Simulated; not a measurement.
# Mo2P2O10, PBE: a self-consistent calculation at fixed positions

Program: an electronic-structure code (development build), plane waves with its own PAW datasets. The cell is strained, with displaced atoms. It was generated, and needn't be a real material.

## Input

Lengths are in Å, energies in eV and positions fractional. Keys for the starting density, mixing and convergence are left out.

```yaml
crystal:
  lattice:
    - [3.661758, 3.518723, 0.027751]
    - [3.800261, -3.660903, -0.096691]
    - [3.54674, -0.177098, -6.39078]
  atoms:
    - { symbol: Mo, position: [0.738376, 0.258095, 0.497177] }
    - { symbol: Mo, position: [0.263009, 0.741323, 0.998078] }
    - { symbol: P, position: [0.846115, 0.629915, 0.774159] }
    - { symbol: P, position: [0.615237, 0.841911, 0.276175] }
    - { symbol: O, position: [0.070932, 0.419188, 0.273573] }
    - { symbol: O, position: [0.41405, 0.070442, 0.773494] }
    - { symbol: O, position: [0.91375, 0.872594, 0.587084] }
    - { symbol: O, position: [0.879944, 0.906739, 0.085086] }
    - { symbol: O, position: [0.088737, 0.544427, 0.864853] }
    - { symbol: O, position: [0.549875, 0.103475, 0.358893] }
    - { symbol: O, position: [0.801751, 0.382894, 0.716532] }
    - { symbol: O, position: [0.378418, 0.799959, 0.21854] }
    - { symbol: O, position: [0.56538, 0.550791, 0.950074] }
    - { symbol: O, position: [0.547719, 0.552639, 0.451686] }
kpoints:
  mp_grid: { grid: [4, 4, 3], shift: [0.5, 0.0, 0.0] }
magnetization:
  spin_polarized: false
scf:
  occupations: { method: gaussian, width: 0.082 }
  lower_state_search: "off"
hamiltonian:
  pseudopotentials: { kind: paw }
  xc: pbe
basis:
  ecutwfc: 420
```

## Result

- Free energy: -17097.1923 eV per cell, -1221.2280 eV per atom (its zero depends on the PAW datasets)
- Energy extrapolated to zero smearing: -17097.1723 eV per cell
- Valence electrons: 98
- k-points at the start of the run: 24
- Spin: not polarised

Electrons near each atom are the smooth valence density's integral over a sphere (radii in Å: Mo 1.40, P 1.39, O 0.95). The spheres may overlap, only waves up to 11 Å⁻¹ are summed, and the values aren't ionic charges.

| Atom | Electrons |
|---|---|
| Mo 1 | 13.46 |
| Mo 2 | 13.44 |
| P 3 | 10.35 |
| P 4 | 9.69 |
| O 5 | 5.69 |
| O 6 | 5.69 |
| O 7 | 6.02 |
| O 8 | 5.90 |
| O 9 | 5.86 |
| O 10 | 5.76 |
| O 11 | 5.89 |
| O 12 | 6.04 |
| O 13 | 6.03 |
| O 14 | 6.04 |

Long-wave Fourier components of the smooth valence density, as its integral over the cell times exp(-iG·r), in electrons:

| h k l | d, Å | Re | Im |
|---|---|---|---|
| 0 0 1 | 6.355 | 0.08 | -0.06 |
| 0 1 1 | 4.889 | 0.68 | 17.6 |
| 0 1 0 | 4.853 | -6.57 | 9.75 |
| 1 0 0 | 4.773 | -6.06 | 9.69 |
| 1 0 1 | 4.649 | -0.86 | -16.2 |
| 1 1 1 | 3.728 | -0.20 | -1.47 |
| 1 -1 0 | 3.586 | -20.8 | -1.04 |
| 0 1 2 | 3.320 | 3.15 | -5.82 |
| 1 0 -1 | 3.314 | 7.28 | -25.3 |
| 0 1 -1 | 3.286 | -6.43 | 25.2 |
| 1 1 0 | 3.245 | 10.8 | 0.35 |
| 1 0 2 | 3.192 | 2.51 | -5.41 |
| 1 1 2 | 3.187 | 33.3 | -0.65 |
| 0 0 2 | 3.178 | 5.53 | 6.74 |

This state isn't known to be the ground state.
